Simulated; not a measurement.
# Li2K2Sn2, r2SCAN: a self-consistent calculation at fixed positions

Program: an electronic-structure code (development build), plane waves with its own PAW datasets. The cell is a known structure type with other elements put in, at an estimated volume. It was generated, and needn't be a real material.

## Input

Lengths are in Å, energies in eV and positions fractional. Keys for the starting density, mixing and convergence are left out.

```yaml
crystal:
  lattice:
    - [4.525218, 0.0, 0.0]
    - [0.0, 4.525218, 0.0]
    - [0.0, 0.0, 7.254174]
  atoms:
    - { symbol: Li, position: [0.75, 0.25, 0.0] }
    - { symbol: Li, position: [0.25, 0.75, 0.0] }
    - { symbol: K, position: [0.25, 0.25, 0.6453] }
    - { symbol: K, position: [0.75, 0.75, 0.3547] }
    - { symbol: Sn, position: [0.25, 0.25, 0.1996] }
    - { symbol: Sn, position: [0.75, 0.75, 0.8004] }
kpoints:
  mp_grid: { grid: [4, 4, 3], shift: [0.5, 0.5, 0.0] }
magnetization:
  spin_polarized: false
scf:
  occupations: { method: methfessel_paxton, width: 0.2852 }
  lower_state_search: "off"
hamiltonian:
  pseudopotentials: { kind: paw }
  xc: r2scan
basis:
  ecutwfc: 500
```

## Result

- Free energy: -15572.5245 eV per cell, -2595.4207 eV per atom (its zero depends on the PAW datasets)
- Energy extrapolated to zero smearing: -15572.5239 eV per cell
- Valence electrons: 52
- k-points at the start of the run: 6
- Spin: not polarised

Electrons near each atom are the smooth valence density's integral over a sphere (radii in Å: Li 1.40, K 1.40, Sn 1.40). The spheres may overlap, only waves up to 11 Å⁻¹ are summed, and the values aren't ionic charges.

| Atom | Electrons |
|---|---|
| Li 1 | 2.90 |
| Li 2 | 2.90 |
| K 3 | 7.90 |
| K 4 | 7.90 |
| Sn 5 | 12.30 |
| Sn 6 | 12.30 |

Long-wave Fourier components of the smooth valence density, as its integral over the cell times exp(-iG·r), in electrons:

| h k l | d, Å | Re | Im |
|---|---|---|---|
| 0 0 1 | 7.254 | 3.65 | 0.00 |
| 0 1 1 | 3.839 | -9.07 | 0.00 |
| 0 1 -1 | 3.839 | 9.07 | 0.00 |
| 1 0 1 | 3.839 | -9.07 | 0.00 |
| 1 0 -1 | 3.839 | 9.07 | 0.00 |
| 0 0 2 | 3.627 | -14.2 | 0.00 |
| 1 1 0 | 3.200 | -24.0 | 0.00 |
| 1 -1 0 | 3.200 | 24.0 | 0.00 |
| 1 1 1 | 2.928 | 4.75 | 0.00 |
| 1 1 -1 | 2.928 | 4.75 | 0.00 |
| 1 -1 1 | 2.928 | -4.75 | 0.00 |
| 1 -1 -1 | 2.928 | -4.75 | 0.00 |
| 0 1 2 | 2.830 | -18.3 | 0.00 |
| 0 1 -2 | 2.830 | 18.3 | 0.00 |

This state isn't known to be the ground state.
